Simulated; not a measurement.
# ReO6Sr2Cd, r2SCAN: a self-consistent calculation at fixed positions

Program: an electronic-structure code (development build), plane waves with its own PAW datasets. The cell is a known structure type with other elements put in, at an estimated volume. It was generated, and needn't be a real material.

## Input

Lengths are in Å, energies in eV and positions fractional. Keys for the starting density, mixing and convergence are left out.

```yaml
crystal:
  lattice:
    - [0.0, 5.764445, 0.0]
    - [5.764445, 0.0, 0.0]
    - [2.882222, 2.882222, -4.136068]
  atoms:
    - { symbol: Re, position: [0.5, 0.5, 0.0] }
    - { symbol: O, position: [0.257, 0.257, 0.486] }
    - { symbol: O, position: [0.743, 0.743, 0.514] }
    - { symbol: O, position: [0.2238, 0.2934, 0.0] }
    - { symbol: O, position: [0.2934, 0.7762, 0.0] }
    - { symbol: O, position: [0.7762, 0.7066, 0.0] }
    - { symbol: O, position: [0.7066, 0.2238, 0.0] }
    - { symbol: Sr, position: [0.75, 0.25, 0.5] }
    - { symbol: Sr, position: [0.25, 0.75, 0.5] }
    - { symbol: Cd, position: [0.0, 0.0, 0.0] }
kpoints:
  mp_grid: { grid: [4, 4, 4], shift: [0.0, 0.0, 0.5] }
magnetization:
  spin_polarized: false
scf:
  occupations: { method: gaussian, width: 0.0255 }
  lower_state_search: "off"
hamiltonian:
  pseudopotentials: { kind: paw }
  xc: r2scan
basis:
  ecutwfc: 500
```

## Result

- Free energy: -29676.8514 eV per cell, -2967.6851 eV per atom (its zero depends on the PAW datasets)
- Energy extrapolated to zero smearing: -29676.8488 eV per cell
- Valence electrons: 91
- k-points at the start of the run: 12
- Spin: not polarised

Electrons near each atom are the smooth valence density's integral over a sphere (radii in Å: Re 1.40, O 0.95, Sr 1.40, Cd 1.40). The spheres may overlap, only waves up to 11 Å⁻¹ are summed, and the values aren't ionic charges.

| Atom | Electrons |
|---|---|
| Re 1 | 14.02 |
| O 2 | 5.70 |
| O 3 | 5.70 |
| O 4 | 5.72 |
| O 5 | 5.72 |
| O 6 | 5.72 |
| O 7 | 5.72 |
| Sr 8 | 7.97 |
| Sr 9 | 7.97 |
| Cd 10 | 19.18 |

Long-wave Fourier components of the smooth valence density, as its integral over the cell times exp(-iG·r), in electrons:

| h k l | d, Å | Re | Im |
|---|---|---|---|
| 0 1 0 | 4.729 | 3.86 | 0.00 |
| 0 1 1 | 4.729 | 3.86 | 0.00 |
| 1 0 0 | 4.729 | 3.86 | 0.00 |
| 1 0 1 | 4.729 | 3.86 | 0.00 |
| 0 0 1 | 4.136 | 24.3 | 0.00 |
| 1 -1 0 | 4.076 | 23.2 | 0.00 |
| 1 1 1 | 4.076 | 23.2 | 0.00 |
| 1 1 0 | 2.903 | 20.1 | 0.00 |
| 1 1 2 | 2.903 | 20.1 | 0.00 |
| 1 -1 1 | 2.903 | 20.1 | 0.00 |
| 1 -1 -1 | 2.903 | 20.1 | 0.00 |
| 0 2 1 | 2.882 | 22.5 | 0.00 |
| 2 0 1 | 2.882 | 22.5 | 0.00 |
| 0 1 2 | 2.487 | 5.56 | 0.00 |

This state isn't known to be the ground state.
